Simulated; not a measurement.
# Ni2Te2, HSE06: a self-consistent calculation at fixed positions

Program: an electronic-structure code (development build), plane waves with its own PAW datasets. The cell is a known structure type with other elements put in, at an estimated volume. It was generated, and needn't be a real material.

## Input

Lengths are in Å, energies in eV and positions fractional. Keys for the starting density, mixing and convergence are left out.

```yaml
crystal:
  lattice:
    - [3.80698458, 0.0, 0.0]
    - [-1.90349229, 3.29694862, 0.0]
    - [0.0, 0.0, 5.66138704]
  atoms:
    - { symbol: Ni, position: [0.0, 0.0, 0.0], spin: 2.0 }
    - { symbol: Ni, position: [0.0, 0.0, 0.5], spin: -2.0 }
    - { symbol: Te, position: [0.33333, 0.66667, 0.25] }
    - { symbol: Te, position: [0.66666, 0.33333, 0.75] }
kpoints:
  mp_grid: { grid: [6, 6, 3], shift: [0, 0, 0] }
magnetization:
  spin_polarized: true
scf:
  occupations: { method: fermi_dirac }
hamiltonian:
  pseudopotentials: { kind: paw }
  xc: hse06
basis:
  ecutwfc: 420
```

## Result

- Free energy: -25645.2652 eV per cell, -6411.3163 eV per atom (its zero depends on the PAW datasets)
- Energy extrapolated to zero smearing: -25645.2541 eV per cell
- Valence electrons: 68
- k-points at the start of the run: 17
- Spin: collinear
- Total spin moment of the cell: about 0.0 μB

Electrons near each atom are the smooth valence density's integral over a sphere (radii in Å: Ni 1.38, Te 1.40). The spheres may overlap, only waves up to 11 Å⁻¹ are summed, and the values aren't ionic charges. The spin moments are the program's own, from other spheres that don't overlap.

| Atom | Electrons | Spin moment, μB |
|---|---|---|
| Ni 1 | 17.71 | 1.05 |
| Ni 2 | 17.71 | -1.05 |
| Te 3 | 14.35 | 0.00 |
| Te 4 | 14.35 | 0.00 |

Long-wave Fourier components of the smooth valence density, as its integral over the cell times exp(-iG·r), in electrons:

| h k l | d, Å | Re | Im |
|---|---|---|---|
| 1 0 0 | 3.297 | 18.2 | 0.00 |
| 1 -1 0 | 3.297 | 18.2 | 0.00 |
| 0 1 0 | 3.297 | 18.2 | 0.00 |
| 0 1 1 | 2.849 | 15.5 | 0.00 |
| 0 1 -1 | 2.849 | -15.5 | 0.00 |
| 1 0 1 | 2.849 | -15.5 | 0.00 |
| 1 0 -1 | 2.849 | 15.5 | 0.00 |
| 1 -1 1 | 2.849 | 15.5 | 0.00 |
| 1 -1 -1 | 2.849 | -15.5 | 0.00 |
| 0 0 2 | 2.831 | 8.67 | 0.00 |
| 0 1 2 | 2.148 | 28.7 | 0.00 |
| 0 1 -2 | 2.148 | 28.7 | 0.00 |
| 1 0 2 | 2.148 | 28.7 | 0.00 |
| 1 0 -2 | 2.148 | 28.7 | 0.00 |

This state isn't known to be the ground state.
